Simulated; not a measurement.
# CuF6, r2SCAN: a self-consistent calculation at fixed positions

Program: an electronic-structure code (development build), plane waves with its own PAW datasets. The system is an isolated atom, molecule or cluster in a periodic box.

## Input

Lengths are in Å, energies in eV and positions fractional. Keys for the starting density, mixing and convergence are left out.

```yaml
crystal:
  lattice:
    - [12.103243, 0.0, 0.0]
    - [0.0, 12.075363, 0.0]
    - [0.0, 0.0, 12.641044]
  atoms:
    - { symbol: Cu, position: [0.498533433, 0.500391033, 0.498800015], spin: 0.5 }
    - { symbol: F, position: [0.62226794, 0.416979828, 0.485838525], spin: 0.6 }
    - { symbol: F, position: [0.494446739, 0.510239817, 0.361661815], spin: 0.6 }
    - { symbol: F, position: [0.37773206, 0.58624719, 0.511295976], spin: 0.6 }
    - { symbol: F, position: [0.513033166, 0.489173013, 0.638338185], spin: 0.6 }
    - { symbol: F, position: [0.585746298, 0.62139583, 0.506896653], spin: 0.6 }
    - { symbol: F, position: [0.418605339, 0.37860417, 0.493491733], spin: 0.6 }
kpoints:
  mp_grid: { grid: [1, 1, 1], shift: [0.0, 0.0, 0.0] }
magnetization:
  spin_polarized: true
scf:
  occupations: { method: fermi_dirac }
  lower_state_search: "off"
hamiltonian:
  pseudopotentials: { kind: paw }
  xc: r2scan
basis:
  ecutwfc: 500
```

## Result

- Free energy: -11476.6736 eV per cell, -1639.5248 eV per atom (its zero depends on the PAW datasets)
- Valence electrons: 61
- Spin: collinear
- Total spin moment of the cell: about 1.0 μB

Electrons near each atom are the smooth valence density's integral over a sphere (radii in Å: Cu 1.40, F 0.96). The spheres may overlap, only waves up to 11 Å⁻¹ are summed, and the values aren't ionic charges. The spin moments are the program's own, from other spheres that don't overlap.

| Atom | Electrons | Spin moment, μB |
|---|---|---|
| Cu 1 | 20.89 | -0.04 |
| F 2 | 6.52 | 0.22 |
| F 3 | 6.58 | 0.13 |
| F 4 | 6.54 | 0.10 |
| F 5 | 6.55 | 0.20 |
| F 6 | 6.53 | 0.21 |
| F 7 | 6.56 | 0.10 |

Long-wave Fourier components of the smooth valence density, as its integral over the cell times exp(-iG·r), in electrons:

| h k l | d, Å | Re | Im |
|---|---|---|---|
| 0 0 1 | 12.641 | -54.9 | -0.25 |
| 1 0 0 | 12.103 | -54.1 | 0.31 |
| 0 1 0 | 12.075 | -54.1 | 0.14 |
| 1 0 1 | 8.742 | 48.1 | 0.04 |
| 1 0 -1 | 8.742 | 48.4 | -0.41 |
| 0 1 1 | 8.732 | 48.0 | 0.08 |
| 0 1 -1 | 8.732 | 48.5 | -0.39 |
| 1 1 0 | 8.548 | 48.5 | -0.35 |
| 1 -1 0 | 8.548 | 48.2 | -0.27 |
| 1 1 1 | 7.081 | -42.7 | -0.01 |
| 1 1 -1 | 7.081 | -43.1 | 0.49 |
| 1 -1 1 | 7.081 | -42.6 | -0.06 |
| 1 -1 -1 | 7.081 | -42.8 | 0.33 |
| 0 0 2 | 6.321 | 41.3 | 0.47 |

This state isn't known to be the ground state.
